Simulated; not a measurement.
# Se4Cl4Hg6, PBE: a self-consistent calculation at fixed positions

Program: an electronic-structure code (development build), plane waves with its own PAW datasets. The cell is strained, with displaced atoms. It was generated, and needn't be a real material.

## Input

Lengths are in Å, energies in eV and positions fractional. Keys for the starting density, mixing and convergence are left out.

```yaml
crystal:
  lattice:
    - [-4.522333, 4.525019, 4.546062]
    - [4.511215, -4.528414, 4.538338]
    - [4.529368, 4.535449, -4.549456]
  atoms:
    - { symbol: Se, position: [0.518257, 0.514405, 0.563106] }
    - { symbol: Se, position: [0.537079, 0.014873, 0.969425] }
    - { symbol: Se, position: [0.998125, 0.557725, 0.052186] }
    - { symbol: Se, position: [0.991046, 0.942817, 0.453202] }
    - { symbol: Cl, position: [0.096289, 0.064998, 0.068253] }
    - { symbol: Cl, position: [0.512818, 0.009487, 0.388666] }
    - { symbol: Cl, position: [0.469001, 0.481896, 0.000278] }
    - { symbol: Cl, position: [0.006368, 0.499381, 0.523388] }
    - { symbol: Hg, position: [0.290278, 0.550735, 0.323055] }
    - { symbol: Hg, position: [0.74323, 0.912794, 0.191388] }
    - { symbol: Hg, position: [0.30718, 0.265975, 0.573089] }
    - { symbol: Hg, position: [0.15977, 0.693975, 0.942311] }
    - { symbol: Hg, position: [0.502817, 0.26739, 0.212674] }
    - { symbol: Hg, position: [0.925594, 0.164448, 0.726719] }
kpoints:
  mp_grid: { grid: [3, 3, 3], shift: [0.0, 0.5, 0.0] }
magnetization:
  spin_polarized: false
scf:
  occupations: { method: fermi_dirac }
  lower_state_search: "off"
hamiltonian:
  pseudopotentials: { kind: paw }
  xc: pbe
basis:
  ecutwfc: 420
```

## Result

- Free energy: -109074.1365 eV per cell, -7791.0098 eV per atom (its zero depends on the PAW datasets)
- Energy extrapolated to zero smearing: -109074.1349 eV per cell
- Valence electrons: 212
- k-points at the start of the run: 14
- Spin: not polarised

Electrons near each atom are the smooth valence density's integral over a sphere (radii in Å: Se 1.40, Cl 1.28, Hg 1.40). The spheres may overlap, only waves up to 11 Å⁻¹ are summed, and the values aren't ionic charges.

| Atom | Electrons |
|---|---|
| Se 1 | 15.59 |
| Se 2 | 15.08 |
| Se 3 | 15.80 |
| Se 4 | 15.38 |
| Cl 5 | 6.20 |
| Cl 6 | 6.20 |
| Cl 7 | 6.20 |
| Cl 8 | 6.16 |
| Hg 9 | 18.66 |
| Hg 10 | 18.84 |
| Hg 11 | 18.88 |
| Hg 12 | 19.01 |
| Hg 13 | 18.62 |
| Hg 14 | 18.42 |

Long-wave Fourier components of the smooth valence density, as its integral over the cell times exp(-iG·r), in electrons:

| h k l | d, Å | Re | Im |
|---|---|---|---|
| 0 1 -1 | 6.418 | -5.80 | 25.8 |
| 1 0 -1 | 6.416 | 2.07 | -13.3 |
| 1 0 0 | 6.413 | -4.29 | -21.1 |
| 0 0 1 | 6.405 | 2.37 | -24.1 |
| 0 1 0 | 6.400 | -2.85 | -12.4 |
| 1 -1 0 | 6.395 | 10.3 | 16.7 |
| 1 1 -1 | 4.542 | -60.2 | -1.56 |
| 1 -1 1 | 4.530 | -58.9 | -8.93 |
| 1 -1 -1 | 4.520 | -50.4 | -5.12 |
| 1 1 -2 | 3.709 | -8.06 | -19.3 |
| 2 0 -1 | 3.705 | 9.93 | -39.9 |
| 0 1 -2 | 3.704 | 15.2 | 16.2 |
| 1 1 0 | 3.701 | 7.41 | 57.4 |
| 0 2 -1 | 3.701 | -23.8 | 4.50 |

This state isn't known to be the ground state.
